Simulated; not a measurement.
# PLiS4Zn, a composed functional: a self-consistent calculation at fixed positions

Program: an electronic-structure code (development build), plane waves with its own PAW datasets. The cell is strained, with displaced atoms. It was generated, and needn't be a real material.

## Input

Lengths are in Å, energies in eV and positions fractional. Keys for the starting density, mixing and convergence are left out.

```yaml
crystal:
  lattice:
    - [-0.002019, 5.747266, 0.003484]
    - [5.749402, -0.002019, -0.0139]
    - [2.884488, 2.869917, -4.457514]
  atoms:
    - { symbol: P, position: [0.751369, 0.258577, 0.498163] }
    - { symbol: Li, position: [0.50103, 0.50306, 0.001892] }
    - { symbol: S, position: [0.408589, 0.918438, 0.730784] }
    - { symbol: S, position: [0.074473, 0.138804, 0.267937] }
    - { symbol: S, position: [0.863596, 0.348566, 0.725859] }
    - { symbol: S, position: [0.643239, 0.58717, 0.270502] }
    - { symbol: Zn, position: [0.999575, 0.003017, 0.002671] }
kpoints:
  mp_grid: { grid: [2, 2, 3], shift: [0, 0, 0] }
magnetization:
  spin_polarized: false
scf:
  occupations: { method: fermi_dirac, width: 0.0383 }
hamiltonian:
  pseudopotentials: { kind: paw }
  xc: { exchange: pbe, correlation: pbe, exx: { coeff: 0.208 } }
basis:
  ecutwfc: 420
```

## Result

The hybrid ran on the mesh above. Its free energy and density were then corrected to a 4×4×4 mesh, by adding the change that a PBE run showed between the two meshes.

- Free energy: -7895.5585 eV per cell, -1127.9369 eV per atom (its zero depends on the PAW datasets)
- Valence electrons: 44
- k-points at the start of the run: 8
- Spin: not polarised

Electrons near each atom are the smooth valence density's integral over a sphere (radii in Å: P 1.39, Li 1.40, S 1.32, Zn 1.40). The spheres may overlap, only waves up to 11 Å⁻¹ are summed, and the values aren't ionic charges.

| Atom | Electrons |
|---|---|
| P 1 | 5.51 |
| Li 2 | 2.89 |
| S 3 | 5.45 |
| S 4 | 5.49 |
| S 5 | 5.53 |
| S 6 | 5.51 |
| Zn 7 | 11.44 |

Long-wave Fourier components of the smooth valence density, as the integral over the cell of the density times exp(-iG·r), in electrons:

| h k l | d, Å | Re | Im |
|---|---|---|---|
| 0 1 1 | 4.841 | 8.34 | 5.41 |
| 1 0 0 | 4.832 | 8.21 | 5.55 |
| 1 0 1 | 4.826 | 8.28 | -5.67 |
| 0 1 0 | 4.819 | 8.01 | -5.76 |
| 0 0 1 | 4.452 | 6.99 | -0.24 |
| 1 -1 0 | 4.066 | 8.61 | 0.42 |
| 1 1 1 | 4.063 | 8.63 | -0.60 |
| 1 -1 -1 | 3.009 | 12.0 | 10.5 |
| 1 1 2 | 3.005 | 11.5 | 9.48 |
| 1 1 0 | 2.997 | 12.2 | -10.3 |
| 1 -1 1 | 2.996 | 12.0 | -9.88 |
| 0 2 1 | 2.875 | 2.51 | -0.96 |
| 2 0 1 | 2.874 | 2.47 | -0.48 |
| 0 1 2 | 2.643 | 5.64 | -0.41 |

This state isn't known to be the ground state.
